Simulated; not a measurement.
# Lu2Na2S4, a composed functional: a self-consistent calculation at fixed positions

Program: an electronic-structure code (development build), plane waves with its own PAW datasets. The cell is a crystal's, with a point defect. It was generated, and needn't be a real material.

## Input

Lengths are in Å, energies in eV and positions fractional. Keys for the starting density, mixing and convergence are left out.

```yaml
crystal:
  lattice:
    - [5.828141, 3.329787, -0.027896]
    - [-1.942371, 3.329195, 0.014046]
    - [-0.035834, -2.212567, 6.780217]
  atoms:
    - { symbol: Lu, position: [0.242524, 0.745313, 0.522037] }
    - { symbol: Na, position: [0.734787, 0.260661, 0.486484] }
    - { symbol: Na, position: [0.992975, 0.985901, 0.006138] }
    - { symbol: Lu, position: [0.485206, 0.506802, 0.992096] }
    - { symbol: S, position: [0.145784, 0.324593, 0.723509] }
    - { symbol: S, position: [0.620079, 0.877723, 0.777266] }
    - { symbol: S, position: [0.404571, 0.115852, 0.273755] }
    - { symbol: S, position: [0.865424, 0.65736, 0.291509] }
kpoints:
  mp_grid: { grid: [3, 5, 3], shift: [0.0, 0.5, 0.5] }
magnetization:
  spin_polarized: false
scf:
  occupations: { method: fermi_dirac }
  lower_state_search: "off"
hamiltonian:
  pseudopotentials: { kind: paw }
  xc: { exchange: { b88: 0.83, pbe: 0.17 }, correlation: pbe }
basis:
  ecutwfc: 420
```

## Result

- Free energy: -36131.2784 eV per cell, -4516.4098 eV per atom (its zero depends on the PAW datasets)
- Energy extrapolated to zero smearing: -36131.2783 eV per cell
- Valence electrons: 92
- k-points at the start of the run: 23
- Spin: not polarised

Electrons near each atom are the smooth valence density's integral over a sphere (radii in Å: Lu 1.40, Na 1.40, S 1.32). The spheres may overlap, only waves up to 11 Å⁻¹ are summed, and the values aren't ionic charges.

| Atom | Electrons |
|---|---|
| Lu 1 | 22.87 |
| Na 2 | 8.49 |
| Na 3 | 8.25 |
| Lu 4 | 22.77 |
| S 5 | 5.52 |
| S 6 | 5.41 |
| S 7 | 5.38 |
| S 8 | 5.35 |

Long-wave Fourier components of the smooth valence density, as its integral over the cell times exp(-iG·r), in electrons:

| h k l | d, Å | Re | Im |
|---|---|---|---|
| 0 0 1 | 6.782 | -1.96 | 3.18 |
| 1 0 0 | 6.614 | -15.4 | -15.6 |
| 1 0 -1 | 5.199 | -20.1 | 13.4 |
| 1 0 1 | 4.377 | -9.28 | 10.6 |
| 0 1 0 | 3.714 | -11.2 | 13.2 |
| 0 1 -1 | 3.700 | -7.95 | -8.64 |
| 0 0 2 | 3.391 | 37.4 | 0.10 |
| 1 -1 0 | 3.316 | 1.19 | 0.58 |
| 2 0 0 | 3.307 | -0.01 | 0.87 |
| 1 1 -1 | 3.284 | 0.09 | -2.30 |
| 1 0 -2 | 3.251 | -1.63 | -7.97 |
| 2 0 -1 | 3.195 | 37.2 | 8.23 |
| 1 -1 1 | 3.177 | 36.9 | 4.61 |
| 1 1 0 | 3.166 | 37.1 | 3.54 |

This state isn't known to be the ground state.
